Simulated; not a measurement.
# P2Ir2Ba, PBE: a self-consistent calculation at fixed positions

Program: an electronic-structure code (development build), plane waves with its own PAW datasets. The cell is strained, with displaced atoms. It was generated, and needn't be a real material.

## Input

Lengths are in Å, energies in eV and positions fractional. Keys for the starting density, mixing and convergence are left out.

```yaml
crystal:
  lattice:
    - [-0.000344, 4.008319, 0.007845]
    - [4.029543, -0.000344, 0.012514]
    - [1.994665, 1.991491, -6.38346]
  atoms:
    - { symbol: P, position: [0.385581, 0.367601, 0.291978] }
    - { symbol: P, position: [0.692141, 0.714912, 0.659922] }
    - { symbol: Ir, position: [0.771856, 0.261526, 0.512083] }
    - { symbol: Ir, position: [0.237381, 0.79979, 0.482847] }
    - { symbol: Ba, position: [0.000661, 0.047267, 0.976089] }
kpoints:
  mp_grid: { grid: [5, 5, 3], shift: [0.5, 0.5, 0.5] }
magnetization:
  spin_polarized: false
scf:
  occupations: { method: fermi_dirac }
  lower_state_search: "off"
hamiltonian:
  pseudopotentials: { kind: paw }
  xc: pbe
basis:
  ecutwfc: 420
```

## Result

- Free energy: -31334.7990 eV per cell, -6266.9598 eV per atom (its zero depends on the PAW datasets)
- Energy extrapolated to zero smearing: -31334.7416 eV per cell
- Valence electrons: 54
- k-points at the start of the run: 38
- Spin: not polarised

Electrons near each atom are the smooth valence density's integral over a sphere (radii in Å: P 1.39, Ir 1.40, Ba 1.40). The spheres may overlap, only waves up to 11 Å⁻¹ are summed, and the values aren't ionic charges.

| Atom | Electrons |
|---|---|
| P 1 | 4.98 |
| P 2 | 5.72 |
| Ir 3 | 16.43 |
| Ir 4 | 16.43 |
| Ba 5 | 7.38 |

Long-wave Fourier components of the smooth valence density, as its integral over the cell times exp(-iG·r), in electrons:

| h k l | d, Å | Re | Im |
|---|---|---|---|
| 0 0 1 | 6.394 | -25.5 | 0.19 |
| 0 1 0 | 3.850 | 5.19 | -1.37 |
| 0 1 1 | 3.836 | 0.79 | -0.23 |
| 1 0 0 | 3.829 | 4.56 | 0.67 |
| 1 0 1 | 3.821 | -2.81 | 1.03 |
| 0 0 2 | 3.197 | 21.5 | 0.90 |
| 0 1 -1 | 2.937 | 1.88 | -1.89 |
| 1 0 -1 | 2.926 | 5.82 | -1.73 |
| 0 1 2 | 2.919 | 5.14 | 0.35 |
| 1 0 2 | 2.914 | 11.9 | 1.15 |
| 1 -1 0 | 2.842 | -12.1 | -2.09 |
| 1 1 1 | 2.841 | -12.4 | 2.24 |
| 1 1 0 | 2.603 | 18.1 | -3.93 |
| 1 -1 1 | 2.599 | 17.0 | 3.79 |

This state isn't known to be the ground state.
